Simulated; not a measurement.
# P4Mg4Lu2, PBE: a self-consistent calculation at fixed positions

Program: an electronic-structure code (development build), plane waves with its own PAW datasets. The cell is a known structure type with other elements put in, at an estimated volume. It was generated, and needn't be a real material.

## Input

Lengths are in Å, energies in eV and positions fractional. Keys for the starting density, mixing and convergence are left out.

```yaml
crystal:
  lattice:
    - [4.444183, 0.0, 0.0]
    - [0.0, 4.444183, 0.0]
    - [0.0, 0.0, 10.763811]
  atoms:
    - { symbol: P, position: [0.0, 0.5, 0.867] }
    - { symbol: P, position: [0.5, 0.0, 0.133] }
    - { symbol: Mg, position: [0.0, 0.0, 0.0] }
    - { symbol: Mg, position: [0.5, 0.5, 0.0] }
    - { symbol: Mg, position: [0.0, 0.5, 0.631] }
    - { symbol: Mg, position: [0.5, 0.0, 0.369] }
    - { symbol: Lu, position: [0.0, 0.5, 0.253] }
    - { symbol: Lu, position: [0.5, 0.0, 0.747] }
    - { symbol: P, position: [0.0, 0.0, 0.5] }
    - { symbol: P, position: [0.5, 0.5, 0.5] }
kpoints:
  mp_grid: { grid: [4, 4, 2], shift: [0.5, 0.5, 0.5] }
magnetization:
  spin_polarized: false
scf:
  occupations: { method: fermi_dirac }
  lower_state_search: "off"
hamiltonian:
  pseudopotentials: { kind: paw }
  xc: pbe
basis:
  ecutwfc: 420
```

## Result

- Free energy: -40185.4559 eV per cell, -4018.5456 eV per atom (its zero depends on the PAW datasets)
- Energy extrapolated to zero smearing: -40185.3681 eV per cell
- Valence electrons: 110
- k-points at the start of the run: 3
- Spin: not polarised

Electrons near each atom are the smooth valence density's integral over a sphere (radii in Å: P 1.39, Mg 1.40, Lu 1.40). The spheres may overlap, only waves up to 11 Å⁻¹ are summed, and the values aren't ionic charges.

| Atom | Electrons |
|---|---|
| P 1 | 4.47 |
| P 2 | 4.47 |
| Mg 3 | 9.04 |
| Mg 4 | 9.04 |
| Mg 5 | 9.13 |
| Mg 6 | 9.13 |
| Lu 7 | 22.64 |
| Lu 8 | 22.64 |
| P 9 | 4.35 |
| P 10 | 4.35 |

Long-wave Fourier components of the smooth valence density, as its integral over the cell times exp(-iG·r), in electrons:

| h k l | d, Å | Re | Im |
|---|---|---|---|
| 0 0 1 | 10.764 | 2.16 | 0.00 |
| 0 0 2 | 5.382 | -20.4 | 0.00 |
| 0 1 1 | 4.108 | 0.00 | 23.5 |
| 0 1 -1 | 4.108 | 0.00 | -23.5 |
| 1 0 1 | 4.108 | 0.00 | -23.5 |
| 1 0 -1 | 4.108 | 0.00 | 23.5 |
| 0 0 3 | 3.588 | 20.3 | 0.00 |
| 0 1 2 | 3.427 | 0.00 | 8.99 |
| 0 1 -2 | 3.427 | 0.00 | -8.99 |
| 1 0 2 | 3.427 | 0.00 | -8.99 |
| 1 0 -2 | 3.427 | 0.00 | 8.99 |
| 1 1 0 | 3.143 | -35.2 | 0.00 |
| 1 -1 0 | 3.143 | -35.2 | 0.00 |
| 1 1 1 | 3.017 | 18.4 | 0.00 |

This state isn't known to be the ground state.
